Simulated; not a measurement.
# Sr2Mg2S8, a composed functional: a self-consistent calculation at fixed positions

Program: an electronic-structure code (development build), plane waves with its own PAW datasets. The cell is a known structure type with other elements put in, at an estimated volume. It was generated, and needn't be a real material.

## Input

Lengths are in Å, energies in eV and positions fractional. Keys for the starting density, mixing and convergence are left out.

```yaml
crystal:
  lattice:
    - [4.398858, 0.0, 0.0]
    - [2.199429, -8.093809, 0.0]
    - [0.0, 0.0, -6.299406]
  atoms:
    - { symbol: Sr, position: [0.34183, 0.31634, 0.95382] }
    - { symbol: Sr, position: [0.65817, 0.68366, 0.45382] }
    - { symbol: Mg, position: [0.9165, 0.167, 0.4052] }
    - { symbol: Mg, position: [0.0835, 0.833, 0.9052] }
    - { symbol: S, position: [0.8398, 0.3204, 0.687] }
    - { symbol: S, position: [0.1602, 0.6796, 0.187] }
    - { symbol: S, position: [0.0327, 0.9346, 0.5709] }
    - { symbol: S, position: [0.9673, 0.0654, 0.0709] }
    - { symbol: S, position: [0.7999, 0.4002, 0.2131] }
    - { symbol: S, position: [0.2001, 0.5998, 0.7131] }
    - { symbol: S, position: [0.4157, 0.1686, 0.387] }
    - { symbol: S, position: [0.5843, 0.8314, 0.887] }
kpoints:
  mp_grid: { grid: [4, 3, 3], shift: [0.5, 0.5, 0.0] }
magnetization:
  spin_polarized: false
scf:
  occupations: { method: fermi_dirac }
  lower_state_search: "off"
hamiltonian:
  pseudopotentials: { kind: paw }
  xc: { exchange: r2scan, correlation: pbesol }
basis:
  ecutwfc: 500
```

## Result

- Free energy: -18251.5658 eV per cell, -1520.9638 eV per atom (its zero depends on the PAW datasets)
- Energy extrapolated to zero smearing: -18251.4060 eV per cell
- Valence electrons: 88
- k-points at the start of the run: 12
- Spin: not polarised

Electrons near each atom are the smooth valence density's integral over a sphere (radii in Å: Sr 1.40, Mg 1.40, S 1.32). The spheres may overlap, only waves up to 11 Å⁻¹ are summed, and the values aren't ionic charges.

| Atom | Electrons |
|---|---|
| Sr 1 | 8.18 |
| Sr 2 | 8.18 |
| Mg 3 | 10.49 |
| Mg 4 | 10.49 |
| S 5 | 5.32 |
| S 6 | 5.32 |
| S 7 | 5.37 |
| S 8 | 5.37 |
| S 9 | 5.35 |
| S 10 | 5.35 |
| S 11 | 5.32 |
| S 12 | 5.32 |

Long-wave Fourier components of the smooth valence density, as its integral over the cell times exp(-iG·r), in electrons:

| h k l | d, Å | Re | Im |
|---|---|---|---|
| 0 1 0 | 8.094 | 4.05 | 0.00 |
| 0 1 1 | 4.971 | -8.87 | 4.37 |
| 0 1 -1 | 4.971 | 8.87 | 4.37 |
| 1 0 0 | 4.245 | 14.9 | 0.00 |
| 1 1 0 | 4.245 | 14.9 | 0.00 |
| 0 2 0 | 4.047 | -17.7 | 0.00 |
| 1 0 1 | 3.520 | 6.28 | -12.1 |
| 1 0 -1 | 3.520 | -6.28 | -12.1 |
| 1 1 1 | 3.520 | -6.28 | 12.1 |
| 1 1 -1 | 3.520 | 6.28 | 12.1 |
| 1 2 0 | 3.409 | 4.30 | 0.00 |
| 1 -1 0 | 3.409 | 4.30 | 0.00 |
| 0 2 1 | 3.405 | -13.8 | 17.8 |
| 0 2 -1 | 3.405 | 13.8 | 17.8 |

This state isn't known to be the ground state.
